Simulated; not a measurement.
# P6V3, r2SCAN: a self-consistent calculation at fixed positions

Program: an electronic-structure code (development build), plane waves with its own PAW datasets. The cell is a known structure type with other elements put in, at an estimated volume. It was generated, and needn't be a real material.

## Input

Lengths are in Å, energies in eV and positions fractional. Keys for the starting density, mixing and convergence are left out.

```yaml
crystal:
  lattice:
    - [0.0, 3.031757, 0.0]
    - [2.592768, -1.515878, 5.55867]
    - [5.477765, 0.0, -5.55867]
  atoms:
    - { symbol: P, position: [0.297, 0.594, 0.3792] }
    - { symbol: P, position: [0.703, 0.406, 0.6208] }
    - { symbol: P, position: [0.9961, 0.9922, 0.6902] }
    - { symbol: P, position: [0.0039, 0.0078, 0.3098] }
    - { symbol: P, position: [0.6497, 0.2994, 0.0096] }
    - { symbol: P, position: [0.3503, 0.7006, 0.9904] }
    - { symbol: V, position: [0.6397, 0.2794, 0.2912] }
    - { symbol: V, position: [0.3603, 0.7206, 0.7088] }
    - { symbol: V, position: [0.0, 0.0, 0.0] }
kpoints:
  mp_grid: { grid: [6, 3, 3], shift: [0.5, 0.0, 0.5] }
magnetization:
  spin_polarized: false
scf:
  occupations: { method: fermi_dirac }
  lower_state_search: "off"
hamiltonian:
  pseudopotentials: { kind: paw }
  xc: r2scan
basis:
  ecutwfc: 500
```

## Result

- Free energy: -13306.8144 eV per cell, -1478.5349 eV per atom (its zero depends on the PAW datasets)
- Energy extrapolated to zero smearing: -13306.7131 eV per cell
- Valence electrons: 69
- k-points at the start of the run: 27
- Spin: not polarised

Electrons near each atom are the smooth valence density's integral over a sphere (radii in Å: P 1.39, V 1.40). The spheres may overlap, only waves up to 11 Å⁻¹ are summed, and the values aren't ionic charges.

| Atom | Electrons |
|---|---|
| P 1 | 4.52 |
| P 2 | 4.52 |
| P 3 | 4.63 |
| P 4 | 4.63 |
| P 5 | 4.66 |
| P 6 | 4.66 |
| V 7 | 12.97 |
| V 8 | 12.97 |
| V 9 | 12.87 |

Long-wave Fourier components of the smooth valence density, as its integral over the cell times exp(-iG·r), in electrons:

| h k l | d, Å | Re | Im |
|---|---|---|---|
| 0 0 1 | 7.314 | 5.03 | 0.00 |
| 0 1 0 | 5.748 | 6.14 | 0.00 |
| 0 1 -1 | 5.559 | 31.1 | 0.00 |
| 0 1 1 | 3.906 | -6.89 | 0.00 |
| 0 1 -2 | 3.731 | 1.10 | 0.00 |
| 0 0 2 | 3.657 | -5.49 | 0.00 |
| 0 2 -1 | 3.063 | 3.82 | 0.00 |
| 1 0 0 | 2.932 | -1.89 | 0.00 |
| 1 -1 0 | 2.932 | -1.89 | 0.00 |
| 0 2 0 | 2.874 | -5.23 | 0.00 |
| 1 -1 1 | 2.809 | -1.66 | 0.00 |
| 1 0 -1 | 2.809 | -1.66 | 0.00 |
| 0 2 -2 | 2.779 | 15.8 | 0.00 |
| 0 1 2 | 2.690 | 13.1 | 0.00 |

This state isn't known to be the ground state.
